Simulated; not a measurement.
# Ni5Eu, PBE: a self-consistent calculation at fixed positions

Program: an electronic-structure code (development build), plane waves with its own PAW datasets. The cell matches entry 1525029 of the Crystallography Open Database, at 1.042 times its volume per atom.

## Input

Lengths are in Å, energies in eV and positions fractional. Keys for the starting density, mixing and convergence are left out.

```yaml
crystal:
  lattice:
    - [4.97338157, 0.0, 0.0]
    - [-2.48669079, 4.30707012, 0.0]
    - [0.0, 0.0, 4.00303985]
  atoms:
    - { symbol: Ni, position: [0.5, 0.0, 0.5] }
    - { symbol: Ni, position: [0.5, 0.5, 0.5] }
    - { symbol: Ni, position: [0.0, 0.5, 0.5] }
    - { symbol: Eu, position: [0.0, 0.0, 0.0] }
    - { symbol: Ni, position: [0.3333, 0.6667, 0.0] }
    - { symbol: Ni, position: [0.6666, 0.3333, 0.0] }
kpoints:
  mp_grid: { grid: [4, 4, 5], shift: [0.0, 0.0, 0.5] }
magnetization:
  spin_polarized: true
scf:
  occupations: { method: fermi_dirac }
hamiltonian:
  pseudopotentials: { kind: paw }
  xc: pbe
basis:
  ecutwfc: 420
```

## Result

- Free energy: -37966.2759 eV per cell, -6327.7127 eV per atom (its zero depends on the PAW datasets)
- Energy extrapolated to zero smearing: -37966.0951 eV per cell
- Valence electrons: 107
- k-points at the start of the run: 21
- Spin: collinear
- Total spin moment of the cell: about 4.5 μB

Electrons near each atom are the smooth valence density's integral over a sphere (radii in Å: Ni 1.38, Eu 1.40). The spheres may overlap, only waves up to 11 Å⁻¹ are summed, and the values aren't ionic charges. The spin moments are the program's own, from other spheres that don't overlap.

| Atom | Electrons | Spin moment, μB |
|---|---|---|
| Ni 1 | 17.81 | -0.51 |
| Ni 2 | 17.81 | -0.51 |
| Ni 3 | 17.81 | -0.51 |
| Eu 4 | 14.89 | 6.49 |
| Ni 5 | 17.77 | -0.47 |
| Ni 6 | 17.77 | -0.47 |

Long-wave Fourier components of the smooth valence density, as its integral over the cell times exp(-iG·r), in electrons:

| h k l | d, Å | Re | Im |
|---|---|---|---|
| 1 0 0 | 4.307 | -18.7 | 0.00 |
| 1 -1 0 | 4.307 | -18.7 | 0.00 |
| 0 1 0 | 4.307 | -18.7 | 0.00 |
| 0 0 1 | 4.003 | -3.20 | 0.00 |
| 1 0 1 | 2.932 | 9.46 | 0.00 |
| 1 0 -1 | 2.932 | 9.46 | 0.00 |
| 1 -1 1 | 2.932 | 9.46 | 0.00 |
| 1 -1 -1 | 2.932 | 9.46 | 0.00 |
| 0 1 1 | 2.932 | 9.46 | 0.00 |
| 0 1 -1 | 2.932 | 9.46 | 0.00 |
| 2 -1 0 | 2.487 | 20.2 | 0.02 |
| 1 1 0 | 2.487 | 20.2 | 0.01 |
| 1 -2 0 | 2.487 | 20.2 | 0.01 |
| 2 0 0 | 2.154 | 28.7 | -0.01 |

This state isn't known to be the ground state.
